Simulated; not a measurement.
# Se7Sc7, PBE: a self-consistent calculation at fixed positions

Program: an electronic-structure code (development build), plane waves with its own PAW datasets. The cell is a slab in vacuum. It was generated, and needn't be a real material.

## Input

Lengths are in Å, energies in eV and positions fractional. Keys for the starting density, mixing and convergence are left out.

```yaml
crystal:
  lattice:
    - [3.839393, 0.0, 0.0]
    - [1.903005, 3.296051, 0.0]
    - [0.0, 0.0, 33.470616]
  atoms:
    - { symbol: Se, position: [0.77232, 0.703742, 0.075238] }
    - { symbol: Se, position: [0.130916, 0.07874, 0.165416] }
    - { symbol: Se, position: [0.292828, 0.540055, 0.265633] }
    - { symbol: Se, position: [0.811124, 0.754988, 0.334793] }
    - { symbol: Se, position: [0.101003, 0.120127, 0.431197] }
    - { symbol: Se, position: [0.499556, 0.561228, 0.524866] }
    - { symbol: Se, position: [0.796853, 0.829302, 0.631225] }
    - { symbol: Sc, position: [0.111203, 0.108108, 0.022711] }
    - { symbol: Sc, position: [0.489129, 0.408717, 0.113808] }
    - { symbol: Sc, position: [0.814819, 0.743623, 0.211647] }
    - { symbol: Sc, position: [0.184655, 0.087451, 0.29763] }
    - { symbol: Sc, position: [0.526331, 0.317878, 0.396532] }
    - { symbol: Sc, position: [0.839243, 0.785677, 0.477979] }
    - { symbol: Sc, position: [0.208458, 0.11611, 0.585204] }
kpoints:
  mp_grid: { grid: [5, 6, 1], shift: [0.0, 0.5, 0.0] }
magnetization:
  spin_polarized: false
scf:
  occupations: { method: fermi_dirac }
  lower_state_search: "off"
hamiltonian:
  pseudopotentials: { kind: paw }
  xc: pbe
basis:
  ecutwfc: 420
```

## Result

- Free energy: -53248.5597 eV per cell, -3803.4686 eV per atom (its zero depends on the PAW datasets)
- Energy extrapolated to zero smearing: -53248.3984 eV per cell
- Valence electrons: 189
- k-points at the start of the run: 15
- Spin: not polarised

Electrons near each atom are the smooth valence density's integral over a sphere (radii in Å: Se 1.40, Sc 1.40). The spheres may overlap, only waves up to 11 Å⁻¹ are summed, and the values aren't ionic charges.

| Atom | Electrons |
|---|---|
| Se 1 | 15.38 |
| Se 2 | 15.26 |
| Se 3 | 15.68 |
| Se 4 | 15.35 |
| Se 5 | 15.55 |
| Se 6 | 15.23 |
| Se 7 | 15.04 |
| Sc 8 | 9.36 |
| Sc 9 | 9.78 |
| Sc 10 | 9.70 |
| Sc 11 | 10.45 |
| Sc 12 | 9.90 |
| Sc 13 | 9.75 |
| Sc 14 | 9.47 |

Long-wave Fourier components of the smooth valence density, as the integral over the cell of the density times exp(-iG·r), in electrons:

| h k l | d, Å | Re | Im |
|---|---|---|---|
| 0 0 1 | 33.471 | -38.9 | -75.4 |
| 0 0 2 | 16.735 | 14.2 | -27.0 |
| 0 0 3 | 11.157 | 0.81 | -1.87 |
| 0 0 4 | 8.368 | -9.17 | -18.9 |
| 0 0 5 | 6.694 | -2.84 | -18.5 |
| 0 0 6 | 5.578 | -3.78 | 15.7 |
| 0 0 7 | 4.782 | 0.02 | -13.8 |
| 0 0 8 | 4.184 | -3.15 | -15.4 |
| 0 0 9 | 3.719 | -10.9 | 24.5 |
| 0 0 10 | 3.347 | 1.38 | -14.0 |
| 1 0 0 | 3.325 | 14.2 | 2.33 |
| 1 1 0 | 3.310 | -13.3 | -8.00 |
| 1 0 1 | 3.309 | -6.83 | -10.6 |
| 1 0 -1 | 3.309 | 15.3 | 6.54 |

This state isn't known to be the ground state.
